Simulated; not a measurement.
# F8K2Au2S, r2SCAN: a self-consistent calculation at fixed positions

Program: an electronic-structure code (development build), plane waves with its own PAW datasets. The cell is a crystal's, with a point defect. It was generated, and needn't be a real material.

## Input

Lengths are in Å, energies in eV and positions fractional. Keys for the starting density, mixing and convergence are left out.

```yaml
crystal:
  lattice:
    - [0.002859, 6.155663, -0.000925]
    - [6.155354, 0.002859, 0.001351]
    - [3.077823, 3.080139, -5.851798]
  atoms:
    - { symbol: F, position: [0.767555, 0.300329, 0.768193] }
    - { symbol: F, position: [0.29981, 0.447009, 0.767175] }
    - { symbol: F, position: [0.442937, 0.9687, 0.759204] }
    - { symbol: F, position: [0.937323, 0.75152, 0.794053] }
    - { symbol: F, position: [0.697993, 0.542313, 0.269173] }
    - { symbol: F, position: [0.183435, 0.702048, 0.276938] }
    - { symbol: F, position: [0.060838, 0.220041, 0.224144] }
    - { symbol: F, position: [0.538791, 0.051356, 0.243533] }
    - { symbol: K, position: [0.253469, 0.241201, 0.498596] }
    - { symbol: K, position: [0.762521, 0.732098, 0.504009] }
    - { symbol: Au, position: [0.496849, 0.013897, 0.019522] }
    - { symbol: Au, position: [0.997516, 0.505215, 0.996094] }
    - { symbol: S, position: [0.145707, 0.964369, 0.963768] }
kpoints:
  mp_grid: { grid: [4, 4, 3], shift: [0.5, 0.5, 0.5] }
magnetization:
  spin_polarized: false
scf:
  occupations: { method: gaussian, width: 0.0136 }
  lower_state_search: "off"
hamiltonian:
  pseudopotentials: { kind: paw }
  xc: r2scan
basis:
  ecutwfc: 500
```

## Result

- Free energy: -36789.5811 eV per cell, -2829.9678 eV per atom (its zero depends on the PAW datasets)
- Energy extrapolated to zero smearing: -36789.5799 eV per cell
- Valence electrons: 118
- k-points at the start of the run: 24
- Spin: not polarised

Electrons near each atom are the smooth valence density's integral over a sphere (radii in Å: F 0.96, K 1.40, Au 1.40, S 1.32). The spheres may overlap, only waves up to 11 Å⁻¹ are summed, and the values aren't ionic charges.

| Atom | Electrons |
|---|---|
| F 1 | 6.69 |
| F 2 | 6.66 |
| F 3 | 6.71 |
| F 4 | 6.82 |
| F 5 | 6.65 |
| F 6 | 6.66 |
| F 7 | 6.69 |
| F 8 | 6.76 |
| K 9 | 7.86 |
| K 10 | 7.86 |
| Au 11 | 18.05 |
| Au 12 | 18.12 |
| S 13 | 5.34 |

Long-wave Fourier components of the smooth valence density, as its integral over the cell times exp(-iG·r), in electrons:

| h k l | d, Å | Re | Im |
|---|---|---|---|
| 0 0 1 | 5.852 | 25.3 | -0.69 |
| 0 1 0 | 5.449 | 1.15 | -1.05 |
| 1 0 1 | 5.449 | 3.64 | -1.73 |
| 1 0 0 | 5.447 | 2.15 | -3.85 |
| 0 1 1 | 5.447 | 5.27 | -3.69 |
| 1 1 1 | 4.355 | -24.9 | 1.78 |
| 1 -1 0 | 4.351 | -26.1 | -11.8 |
| 1 1 0 | 3.494 | -38.0 | -0.11 |
| 1 1 2 | 3.493 | -35.3 | 3.93 |
| 1 -1 1 | 3.492 | -32.8 | -1.69 |
| 1 -1 -1 | 3.491 | -36.7 | -4.23 |
| 0 1 -1 | 3.296 | 4.10 | 0.77 |
| 1 0 2 | 3.296 | 4.21 | 3.48 |
| 1 0 -1 | 3.295 | 3.57 | -2.70 |

This state isn't known to be the ground state.
